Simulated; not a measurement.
# PCuHf, PBE: a self-consistent calculation at fixed positions

Program: an electronic-structure code (development build), plane waves with its own PAW datasets. The cell is strained, with displaced atoms. It was generated, and needn't be a real material.

## Input

Lengths are in Å, energies in eV and positions fractional. Keys for the starting density, mixing and convergence are left out.

```yaml
crystal:
  lattice:
    - [1.896309, 3.248465, -0.017342]
    - [-1.897984, 3.249432, -0.022933]
    - [0.009066, -0.037705, 6.218838]
  atoms:
    - { symbol: P, position: [0.33099, 0.3379, 0.222705] }
    - { symbol: Cu, position: [0.3363, 0.342522, 0.623411] }
    - { symbol: Hf, position: [0.019119, 0.982018, 0.993318] }
kpoints:
  mp_grid: { grid: [6, 6, 3], shift: [0.5, 0.0, 0.5] }
magnetization:
  spin_polarized: false
scf:
  occupations: { method: fermi_dirac }
  lower_state_search: "off"
hamiltonian:
  pseudopotentials: { kind: paw }
  xc: pbe
basis:
  ecutwfc: 420
```

## Result

- Free energy: -23101.8783 eV per cell, -7700.6261 eV per atom (its zero depends on the PAW datasets)
- Energy extrapolated to zero smearing: -23101.8608 eV per cell
- Valence electrons: 50
- k-points at the start of the run: 54
- Spin: not polarised

Electrons near each atom are the smooth valence density's integral over a sphere (radii in Å: P 1.39, Cu 1.40, Hf 1.40). The spheres may overlap, only waves up to 11 Å⁻¹ are summed, and the values aren't ionic charges.

| Atom | Electrons |
|---|---|
| P 1 | 4.57 |
| Cu 2 | 18.16 |
| Hf 3 | 23.79 |

Long-wave Fourier components of the smooth valence density, as its integral over the cell times exp(-iG·r), in electrons:

| h k l | d, Å | Re | Im |
|---|---|---|---|
| 0 0 1 | 6.218 | 11.2 | 9.39 |
| 0 1 0 | 3.277 | 8.67 | -12.4 |
| 1 0 0 | 3.276 | 9.25 | -17.0 |
| 1 1 0 | 3.249 | 10.6 | 15.3 |
| 0 0 2 | 3.109 | 16.1 | -14.1 |
| 0 1 -1 | 2.910 | 15.3 | 14.1 |
| 1 0 -1 | 2.903 | 14.6 | 10.1 |
| 1 1 -1 | 2.894 | 28.8 | -6.10 |
| 1 0 1 | 2.894 | 29.1 | 2.64 |
| 0 1 1 | 2.889 | 29.1 | 6.08 |
| 1 1 1 | 2.865 | 13.3 | -11.8 |
| 0 1 -2 | 2.265 | 24.8 | -6.31 |
| 1 1 -2 | 2.260 | 2.60 | -7.08 |
| 1 0 -2 | 2.259 | 24.7 | -9.04 |

This state isn't known to be the ground state.
